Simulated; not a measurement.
# RbVO3, revPBE: a self-consistent calculation at fixed positions

Program: an electronic-structure code (development build), plane waves with its own PAW datasets. The cell is a known structure type with other elements put in, at an estimated volume. It was generated, and needn't be a real material.

## Input

Lengths are in Å, energies in eV and positions fractional. Keys for the starting density, mixing and convergence are left out.

```yaml
crystal:
  lattice:
    - [3.91150544, 0.0, 0.0]
    - [0.0, 3.91150544, 0.0]
    - [0.0, 0.0, 4.2105313]
  atoms:
    - { symbol: Rb, position: [0.0, 0.0, 0.0] }
    - { symbol: V, position: [0.5, 0.5, 0.5251] }
    - { symbol: O, position: [0.5, 0.5, 0.9509] }
    - { symbol: O, position: [0.5, 0.0, 0.4742] }
    - { symbol: O, position: [0.0, 0.5, 0.4742] }
kpoints:
  mp_grid: { grid: [5, 5, 4], shift: [0.0, 0.0, 0.0] }
magnetization:
  spin_polarized: false
scf:
  occupations: { method: fermi_dirac }
  lower_state_search: "off"
hamiltonian:
  pseudopotentials: { kind: paw }
  xc: revpbe
basis:
  ecutwfc: 420
```

## Result

- Free energy: -7896.2664 eV per cell, -1579.2533 eV per atom (its zero depends on the PAW datasets)
- Energy extrapolated to zero smearing: -7896.2588 eV per cell
- Valence electrons: 40
- k-points at the start of the run: 18
- Spin: not polarised

Electrons near each atom are the smooth valence density's integral over a sphere (radii in Å: Rb 1.40, V 1.40, O 0.95). The spheres may overlap, only waves up to 11 Å⁻¹ are summed, and the values aren't ionic charges.

| Atom | Electrons |
|---|---|
| Rb 1 | 7.59 |
| V 2 | 13.01 |
| O 3 | 5.61 |
| O 4 | 5.62 |
| O 5 | 5.62 |

Long-wave Fourier components of the smooth valence density, as the integral over the cell of the density times exp(-iG·r), in electrons:

| h k l | d, Å | Re | Im |
|---|---|---|---|
| 0 0 1 | 4.210 | -9.18 | 1.50 |
| 0 1 0 | 3.912 | -8.98 | 0.00 |
| 1 0 0 | 3.912 | -8.98 | 0.00 |
| 0 1 1 | 2.866 | 7.56 | -2.62 |
| 0 1 -1 | 2.866 | 7.56 | 2.62 |
| 1 0 1 | 2.866 | 7.56 | -2.62 |
| 1 0 -1 | 2.866 | 7.56 | 2.62 |
| 1 1 0 | 2.766 | 7.11 | 0.00 |
| 1 -1 0 | 2.766 | 7.11 | 0.00 |
| 1 1 1 | 2.312 | 6.70 | 3.34 |
| 1 1 -1 | 2.312 | 6.70 | -3.34 |
| 1 -1 1 | 2.312 | 6.70 | 3.34 |
| 1 -1 -1 | 2.312 | 6.70 | -3.34 |
| 0 0 2 | 2.105 | 16.5 | 2.08 |

This state isn't known to be the ground state.
